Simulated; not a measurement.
# Cd4Na4As4, PBE: a self-consistent calculation at fixed positions

Program: an electronic-structure code (development build), plane waves with its own PAW datasets. The cell is a crystal's, with a point defect. It was generated, and needn't be a real material.

## Input

Lengths are in Å, energies in eV and positions fractional. Keys for the starting density, mixing and convergence are left out.

```yaml
crystal:
  lattice:
    - [7.963636, 0.053308, -0.018848]
    - [0.03146, 4.400822, -0.009484]
    - [-0.020013, -0.017062, 8.204954]
  atoms:
    - { symbol: Cd, position: [0.336848, 0.757252, 0.069919] }
    - { symbol: Cd, position: [0.13422, 0.253971, 0.557906] }
    - { symbol: Na, position: [0.840072, 0.747884, 0.443183] }
    - { symbol: Cd, position: [0.637992, 0.279108, 0.943099] }
    - { symbol: As, position: [0.699635, 0.735871, 0.119145] }
    - { symbol: As, position: [0.797496, 0.267069, 0.609833] }
    - { symbol: As, position: [0.230113, 0.77995, 0.405249] }
    - { symbol: As, position: [0.263535, 0.28488, 0.904826] }
    - { symbol: Cd, position: [0.47424, 0.752329, 0.696036] }
    - { symbol: Na, position: [0.03989, 0.251292, 0.138183] }
    - { symbol: Na, position: [0.987405, 0.747173, 0.845745] }
    - { symbol: Na, position: [0.532805, 0.25625, 0.335703] }
kpoints:
  mp_grid: { grid: [3, 4, 3], shift: [0.5, 0.5, 0.0] }
magnetization:
  spin_polarized: false
scf:
  occupations: { method: fermi_dirac }
  lower_state_search: "off"
hamiltonian:
  pseudopotentials: { kind: paw }
  xc: pbe
basis:
  ecutwfc: 420
```

## Result

- Free energy: -58390.5027 eV per cell, -4865.8752 eV per atom (its zero depends on the PAW datasets)
- Energy extrapolated to zero smearing: -58390.4571 eV per cell
- Valence electrons: 176
- k-points at the start of the run: 18
- Spin: not polarised

Electrons near each atom are the smooth valence density's integral over a sphere (radii in Å: Cd 1.40, Na 1.40, As 1.40). The spheres may overlap, only waves up to 11 Å⁻¹ are summed, and the values aren't ionic charges.

| Atom | Electrons |
|---|---|
| Cd 1 | 18.77 |
| Cd 2 | 18.78 |
| Na 3 | 8.48 |
| Cd 4 | 18.74 |
| As 5 | 14.04 |
| As 6 | 13.97 |
| As 7 | 13.99 |
| As 8 | 14.06 |
| Cd 9 | 18.52 |
| Na 10 | 8.29 |
| Na 11 | 8.25 |
| Na 12 | 8.24 |

Long-wave Fourier components of the smooth valence density, as the integral over the cell of the density times exp(-iG·r), in electrons:

| h k l | d, Å | Re | Im |
|---|---|---|---|
| 0 0 1 | 8.205 | 8.15 | 12.7 |
| 1 0 0 | 7.963 | -14.7 | -12.3 |
| 1 0 -1 | 5.728 | -21.5 | 6.12 |
| 1 0 1 | 5.701 | -24.5 | 0.88 |
| 0 1 0 | 4.401 | -5.79 | 0.42 |
| 0 0 2 | 4.102 | 31.9 | -12.8 |
| 2 0 0 | 3.982 | -22.0 | -12.1 |
| 0 1 -1 | 3.885 | -21.1 | 7.69 |
| 1 1 0 | 3.874 | 10.2 | -21.6 |
| 0 1 1 | 3.871 | 10.5 | 0.19 |
| 1 -1 0 | 3.829 | -7.23 | 12.6 |
| 1 0 -2 | 3.654 | 1.40 | -6.73 |
| 1 0 2 | 3.640 | 18.1 | -8.42 |
| 2 0 -1 | 3.589 | -0.44 | -13.0 |

This state isn't known to be the ground state.
